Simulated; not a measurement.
# Tl2InAu4, a composed functional: a self-consistent calculation at fixed positions

Program: an electronic-structure code (development build), plane waves with its own PAW datasets. The cell is a crystal's, with a point defect. It was generated, and needn't be a real material.

## Input

Lengths are in Å, energies in eV and positions fractional. Keys for the starting density, mixing and convergence are left out.

```yaml
crystal:
  lattice:
    - [-3.783579, 3.782036, 3.231956]
    - [3.740486, -3.805579, 3.208832]
    - [3.807925, 3.829925, -3.259804]
  atoms:
    - { symbol: Tl, position: [0.267968, 0.261034, 0.993614] }
    - { symbol: Tl, position: [0.770914, 0.741298, 0.005729] }
    - { symbol: In, position: [0.250134, 0.732126, 0.500833] }
    - { symbol: Au, position: [0.693262, 0.196538, 0.872209] }
    - { symbol: Au, position: [0.208053, 0.318527, 0.521652] }
    - { symbol: Au, position: [0.323521, 0.822522, 0.165097] }
    - { symbol: Au, position: [0.829313, 0.693479, 0.499484] }
kpoints:
  mp_grid: { grid: [4, 4, 4], shift: [0.0, 0.5, 0.5] }
magnetization:
  spin_polarized: false
scf:
  occupations: { method: gaussian, width: 0.078 }
  lower_state_search: "off"
hamiltonian:
  pseudopotentials: { kind: paw }
  xc: { exchange: r2scan, correlation: pbe }
basis:
  ecutwfc: 500
```

## Result

- Free energy: -81169.5826 eV per cell, -11595.6547 eV per atom (its zero depends on the PAW datasets)
- Energy extrapolated to zero smearing: -81169.5789 eV per cell
- Valence electrons: 115
- k-points at the start of the run: 32
- Spin: not polarised

Electrons near each atom are the smooth valence density's integral over a sphere (radii in Å: Tl 1.40, In 1.40, Au 1.40). The spheres may overlap, only waves up to 11 Å⁻¹ are summed, and the values aren't ionic charges.

| Atom | Electrons |
|---|---|
| Tl 1 | 11.22 |
| Tl 2 | 11.21 |
| In 3 | 11.73 |
| Au 4 | 17.77 |
| Au 5 | 17.80 |
| Au 6 | 17.82 |
| Au 7 | 17.79 |

Long-wave Fourier components of the smooth valence density, as its integral over the cell times exp(-iG·r), in electrons:

| h k l | d, Å | Re | Im |
|---|---|---|---|
| 0 0 1 | 5.377 | -2.72 | -0.04 |
| 1 -1 0 | 5.343 | 0.62 | -3.23 |
| 0 1 -1 | 4.934 | -6.53 | -10.8 |
| 1 0 -1 | 4.932 | 1.06 | 12.0 |
| 1 0 0 | 4.899 | -0.69 | -11.0 |
| 0 1 0 | 4.867 | -2.32 | 9.85 |
| 1 -1 1 | 3.806 | -11.6 | 1.93 |
| 1 -1 -1 | 3.774 | -9.58 | -4.81 |
| 1 1 -1 | 3.220 | 27.0 | -1.06 |
| 0 1 -2 | 3.027 | -31.9 | 2.80 |
| 1 0 -2 | 3.019 | 34.0 | -2.94 |
| 1 -2 1 | 3.000 | 28.9 | -9.92 |
| 2 -1 0 | 2.999 | 32.7 | 2.52 |
| 2 -1 -1 | 2.999 | -33.4 | -5.52 |

This state isn't known to be the ground state.
